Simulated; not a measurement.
# Ba2V2O6, r2SCAN +U: a self-consistent calculation at fixed positions

Program: an electronic-structure code (development build), plane waves with its own PAW datasets. The cell is a known structure type with other elements put in, at an estimated volume. It was generated, and needn't be a real material.

## Input

Lengths are in Å, energies in eV and positions fractional. Keys for the starting density, mixing and convergence are left out.

```yaml
crystal:
  lattice:
    - [3.99366967, 3.98225334, 0.0]
    - [3.97087499, -3.98225334, 0.0]
    - [0.01139734, 0.01136736, 3.98224335]
  atoms:
    - { symbol: Ba, position: [0.0, 0.0, 0.0] }
    - { symbol: Ba, position: [0.5, 0.5, 0.0] }
    - { symbol: V, position: [0.4893, 0.0, 0.4893] }
    - { symbol: V, position: [0.9893, 0.5, 0.4893] }
    - { symbol: O, position: [0.0113, 0.5, 0.02] }
    - { symbol: O, position: [0.5113, 0.0, 0.02] }
    - { symbol: O, position: [0.26565, 0.75435, 0.5113] }
    - { symbol: O, position: [0.76565, 0.25435, 0.5113] }
    - { symbol: O, position: [0.26565, 0.24565, 0.5113] }
    - { symbol: O, position: [0.76565, 0.74565, 0.5113] }
kpoints:
  mp_grid: { grid: [3, 3, 5], shift: [0.0, 0.0, 0.0] }
magnetization:
  spin_polarized: true
scf:
  occupations: { method: fermi_dirac }
hamiltonian:
  pseudopotentials: { kind: paw }
  xc: r2scan
  hubbard:
    projectors: all-electron-ortho-atomic
    sites: [{ species: V, l: d, u_eff: 6.07 }]
basis:
  ecutwfc: 500
```

## Result

- Free energy: -21178.3462 eV per cell, -2117.8346 eV per atom (its zero depends on the PAW datasets)
- Energy extrapolated to zero smearing: -21178.3462 eV per cell
- Valence electrons: 82
- k-points at the start of the run: 23 (the crystal's symmetry wasn't imposed)
- Spin: collinear
- Total spin moment of the cell: about 2.0 μB

Electrons near each atom are the smooth valence density's integral over a sphere (radii in Å: Ba 1.40, V 1.40, O 0.95). The spheres may overlap, only waves up to 11 Å⁻¹ are summed, and the values aren't ionic charges. The spin moments are the program's own, from other spheres that don't overlap.

| Atom | Electrons | Spin moment, μB |
|---|---|---|
| Ba 1 | 7.45 | 0.00 |
| Ba 2 | 7.45 | 0.00 |
| V 3 | 12.91 | 0.90 |
| V 4 | 12.91 | 0.90 |
| O 5 | 5.77 | -0.05 |
| O 6 | 5.77 | -0.05 |
| O 7 | 5.76 | -0.06 |
| O 8 | 5.77 | -0.04 |
| O 9 | 5.77 | -0.04 |
| O 10 | 5.76 | -0.06 |

Long-wave Fourier components of the smooth valence density, as the integral over the cell of the density times exp(-iG·r), in electrons:

| h k l | d, Å | Re | Im |
|---|---|---|---|
| 0 1 0 | 5.624 | 0.00 | -0.02 |
| 0 0 1 | 3.982 | -19.0 | -1.15 |
| 1 1 0 | 3.982 | -18.9 | -1.15 |
| 1 -1 0 | 3.982 | -18.9 | -1.15 |
| 0 1 -1 | 3.250 | -0.04 | 0.02 |
| 0 1 1 | 3.250 | 0.04 | 0.02 |
| 1 1 1 | 2.820 | 12.8 | 4.35 |
| 1 -1 1 | 2.820 | 12.8 | 4.35 |
| 2 0 0 | 2.820 | 12.8 | 4.35 |
| 1 1 -1 | 2.812 | 12.8 | 0.00 |
| 1 -1 -1 | 2.812 | 12.8 | 0.00 |
| 0 2 0 | 2.812 | 12.7 | 0.00 |
| 2 1 0 | 2.521 | 0.07 | 0.03 |
| 2 -1 0 | 2.521 | -0.07 | -0.03 |

This state isn't known to be the ground state.
